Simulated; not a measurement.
# Ti4Al2B4, PBE: a self-consistent calculation at fixed positions

Program: an electronic-structure code (development build), plane waves with its own PAW datasets. The cell is a known structure type with other elements put in, then strained and with its atoms displaced. It was generated, and needn't be a real material.

## Input

Lengths are in Å, energies in eV and positions fractional. Keys for the starting density, mixing and convergence are left out.

```yaml
crystal:
  lattice:
    - [6.094419, -0.018595, -0.034115]
    - [-0.018595, 5.916611, -0.044194]
    - [-0.018446, -0.023896, 3.203416]
  atoms:
    - { symbol: Ti, position: [0.167245, 0.681707, 0.510125] }
    - { symbol: Ti, position: [0.311076, 0.160785, 0.549409] }
    - { symbol: Ti, position: [0.839436, 0.31891, 0.519263] }
    - { symbol: Ti, position: [0.691709, 0.80122, 0.4919] }
    - { symbol: Al, position: [0.018908, 0.003826, 0.990977] }
    - { symbol: Al, position: [0.491062, 0.513073, 0.989471] }
    - { symbol: B, position: [0.398232, 0.896243, 0.019407] }
    - { symbol: B, position: [0.111101, 0.378265, 0.976036] }
    - { symbol: B, position: [0.592668, 0.101951, 0.997233] }
    - { symbol: B, position: [0.889335, 0.616396, 0.985479] }
kpoints:
  mp_grid: { grid: [3, 3, 6], shift: [0.5, 0.0, 0.5] }
magnetization:
  spin_polarized: false
scf:
  occupations: { method: fermi_dirac }
  lower_state_search: "off"
hamiltonian:
  pseudopotentials: { kind: paw }
  xc: pbe
basis:
  ecutwfc: 420
```

## Result

- Free energy: -11702.8861 eV per cell, -1170.2886 eV per atom (its zero depends on the PAW datasets)
- Energy extrapolated to zero smearing: -11702.7794 eV per cell
- Valence electrons: 66
- k-points at the start of the run: 27
- Spin: not polarised

Electrons near each atom are the smooth valence density's integral over a sphere (radii in Å: Ti 1.40, Al 1.40, B 1.15). The spheres may overlap, only waves up to 11 Å⁻¹ are summed, and the values aren't ionic charges.

| Atom | Electrons |
|---|---|
| Ti 1 | 11.23 |
| Ti 2 | 11.36 |
| Ti 3 | 11.17 |
| Ti 4 | 11.21 |
| Al 5 | 2.63 |
| Al 6 | 2.43 |
| B 7 | 3.10 |
| B 8 | 2.99 |
| B 9 | 2.96 |
| B 10 | 2.99 |

Long-wave Fourier components of the smooth valence density, as its integral over the cell times exp(-iG·r), in electrons:

| h k l | d, Å | Re | Im |
|---|---|---|---|
| 1 0 0 | 6.094 | 2.85 | -0.67 |
| 0 1 0 | 5.916 | 0.47 | 1.16 |
| 1 -1 0 | 4.258 | -7.78 | -1.32 |
| 1 1 0 | 4.231 | -10.6 | -2.64 |
| 0 0 1 | 3.203 | -22.8 | 3.77 |
| 2 0 0 | 3.047 | -15.2 | 0.46 |
| 0 2 0 | 2.958 | -16.4 | -2.28 |
| 1 0 -1 | 2.849 | -4.33 | -0.65 |
| 0 1 -1 | 2.834 | -2.45 | -1.18 |
| 1 0 1 | 2.822 | -0.36 | 0.10 |
| 0 1 1 | 2.799 | 2.95 | -0.88 |
| 2 -1 0 | 2.716 | -17.1 | 1.98 |
| 2 1 0 | 2.702 | 14.7 | -0.37 |
| 1 -2 0 | 2.668 | 13.1 | -3.26 |

This state isn't known to be the ground state.
